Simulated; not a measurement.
# TaF6Cs2Tl, a composed functional: a self-consistent calculation at fixed positions

Program: an electronic-structure code (development build), plane waves with its own PAW datasets. The cell is a known structure type with other elements put in, then strained and with its atoms displaced. It was generated, and needn't be a real material.

## Input

Lengths are in Å, energies in eV and positions fractional. Keys for the starting density, mixing and convergence are left out.

```yaml
crystal:
  lattice:
    - [0.002981, 4.765254, 4.773819]
    - [4.793961, -0.004789, 4.781588]
    - [4.758744, 4.737806, 0.030428]
  atoms:
    - { symbol: Ta, position: [0.993762, 0.977705, 0.012076] }
    - { symbol: F, position: [0.785902, 0.187656, 0.239773] }
    - { symbol: F, position: [0.250675, 0.77901, 0.199887] }
    - { symbol: F, position: [0.205085, 0.844283, 0.774815] }
    - { symbol: F, position: [0.759443, 0.199393, 0.817461] }
    - { symbol: F, position: [0.270214, 0.189267, 0.776214] }
    - { symbol: F, position: [0.782569, 0.772767, 0.201331] }
    - { symbol: Cs, position: [0.282291, 0.199191, 0.230555] }
    - { symbol: Cs, position: [0.723753, 0.734351, 0.75403] }
    - { symbol: Tl, position: [0.527498, 0.516228, 0.46243] }
kpoints:
  mp_grid: { grid: [2, 2, 2], shift: [0, 0, 0] }
magnetization:
  spin_polarized: false
scf:
  occupations: { method: fermi_dirac, width: 0.0121 }
hamiltonian:
  pseudopotentials: { kind: paw }
  xc:
    exchange: pbe
    correlation: pbe
    exx: { coeff: 0.481, omega: 0.258 }
basis:
  ecutwfc: 420
```

## Result

The hybrid ran on the mesh above. Its free energy and density were then corrected to a 3×3×4 mesh, by adding the change that a PBE run showed between the two meshes.

- Free energy: -37599.8374 eV per cell, -3759.9837 eV per atom (its zero depends on the PAW datasets)
- Valence electrons: 86
- k-points at the start of the run: 8
- Spin: not polarised

Electrons near each atom are the smooth valence density's integral over a sphere (radii in Å: Ta 1.40, F 0.96, Cs 1.40, Tl 1.40). The spheres may overlap, only waves up to 11 Å⁻¹ are summed, and the values aren't ionic charges.

| Atom | Electrons |
|---|---|
| Ta 1 | 11.70 |
| F 2 | 6.78 |
| F 3 | 6.78 |
| F 4 | 6.88 |
| F 5 | 6.80 |
| F 6 | 6.75 |
| F 7 | 6.83 |
| Cs 8 | 6.70 |
| Cs 9 | 6.69 |
| Tl 10 | 11.14 |

Long-wave Fourier components of the smooth valence density, as its integral over the cell times exp(-iG·r), in electrons:

| h k l | d, Å | Re | Im |
|---|---|---|---|
| 0 1 0 | 5.519 | 13.9 | 2.61 |
| 1 1 1 | 5.512 | 7.03 | 0.78 |
| 1 0 0 | 5.507 | 1.79 | 2.13 |
| 0 0 1 | 5.465 | 10.2 | -3.18 |
| 0 1 1 | 4.775 | 23.9 | 3.31 |
| 1 1 0 | 4.762 | 20.4 | -2.94 |
| 1 0 1 | 4.754 | 21.5 | -0.51 |
| 1 2 1 | 3.385 | 14.4 | 4.51 |
| 1 -1 0 | 3.380 | 13.1 | -6.11 |
| 2 1 1 | 3.373 | 10.5 | 2.17 |
| 1 0 -1 | 3.358 | 10.8 | -0.57 |
| 1 1 2 | 3.357 | 13.0 | 7.31 |
| 0 1 -1 | 3.356 | 12.3 | -2.13 |
| 0 2 1 | 2.888 | -6.97 | 3.87 |

This state isn't known to be the ground state.
